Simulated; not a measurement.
# Zn2Mn4O8, a composed functional: a self-consistent calculation at fixed positions

Program: an electronic-structure code (development build), plane waves with its own PAW datasets. The cell is a known structure type with other elements put in, at an estimated volume. It was generated, and needn't be a real material.

## Input

Lengths are in Å, energies in eV and positions fractional. Keys for the starting density, mixing and convergence are left out.

```yaml
crystal:
  lattice:
    - [0.0, 4.22346236, 4.22346236]
    - [4.22346236, 0.0, 4.22346236]
    - [4.22346236, 4.22346236, 0.0]
  atoms:
    - { symbol: Zn, position: [0.125, 0.125, 0.125] }
    - { symbol: Zn, position: [0.875, 0.875, 0.875] }
    - { symbol: Mn, position: [0.5, 0.5, 0.5] }
    - { symbol: Mn, position: [0.0, 0.5, 0.5] }
    - { symbol: Mn, position: [0.5, 0.5, 0.0] }
    - { symbol: Mn, position: [0.5, 0.0, 0.5] }
    - { symbol: O, position: [0.2662, 0.2662, 0.2662] }
    - { symbol: O, position: [0.2986, 0.7338, 0.7338] }
    - { symbol: O, position: [0.2662, 0.2662, 0.7014] }
    - { symbol: O, position: [0.7338, 0.2986, 0.7338] }
    - { symbol: O, position: [0.7014, 0.2662, 0.2662] }
    - { symbol: O, position: [0.7338, 0.7338, 0.7338] }
    - { symbol: O, position: [0.2662, 0.7014, 0.2662] }
    - { symbol: O, position: [0.7338, 0.7338, 0.2986] }
kpoints:
  mp_grid: { grid: [4, 4, 4], shift: [0.0, 0.0, 0.0] }
magnetization:
  spin_polarized: false
scf:
  occupations: { method: fermi_dirac }
  lower_state_search: "off"
hamiltonian:
  pseudopotentials: { kind: paw }
  xc:
    exchange: { pbe: { weight: 1.0, kappa: 0.851, mu: 0.2751 } }
    correlation: pbesol
basis:
  ecutwfc: 420
```

## Result

- Free energy: -26972.0468 eV per cell, -1926.5748 eV per atom (its zero depends on the PAW datasets)
- Energy extrapolated to zero smearing: -26971.5771 eV per cell
- Valence electrons: 132
- k-points at the start of the run: 8
- Spin: not polarised

Electrons near each atom are the smooth valence density's integral over a sphere (radii in Å: Zn 1.40, Mn 1.40, O 0.95). The spheres may overlap, only waves up to 11 Å⁻¹ are summed, and the values aren't ionic charges.

| Atom | Electrons |
|---|---|
| Zn 1 | 11.33 |
| Zn 2 | 11.33 |
| Mn 3 | 15.23 |
| Mn 4 | 15.23 |
| Mn 5 | 15.23 |
| Mn 6 | 15.23 |
| O 7 | 5.70 |
| O 8 | 5.70 |
| O 9 | 5.70 |
| O 10 | 5.70 |
| O 11 | 5.70 |
| O 12 | 5.70 |
| O 13 | 5.70 |
| O 14 | 5.70 |

Long-wave Fourier components of the smooth valence density, as the integral over the cell of the density times exp(-iG·r), in electrons:

| h k l | d, Å | Re | Im |
|---|---|---|---|
| 0 0 1 | 4.877 | -17.6 | 0.00 |
| 0 1 0 | 4.877 | -17.6 | 0.00 |
| 1 0 0 | 4.877 | -17.6 | 0.00 |
| 1 1 1 | 4.877 | 17.6 | 0.00 |
| 1 2 1 | 2.986 | -18.1 | 0.00 |
| 2 1 1 | 2.986 | -18.1 | 0.00 |
| 0 1 -1 | 2.986 | 18.1 | 0.00 |
| 1 0 -1 | 2.986 | 18.1 | 0.00 |
| 1 1 2 | 2.986 | -18.1 | 0.00 |
| 1 -1 0 | 2.986 | 18.1 | 0.00 |
| 0 1 2 | 2.547 | -27.7 | 0.00 |
| 0 2 1 | 2.547 | -27.7 | 0.00 |
| 1 0 2 | 2.547 | -27.7 | 0.00 |
| 1 1 -1 | 2.547 | 27.7 | 0.00 |

This state isn't known to be the ground state. Spin polarisation was switched off, and a magnetic state may lie much lower.
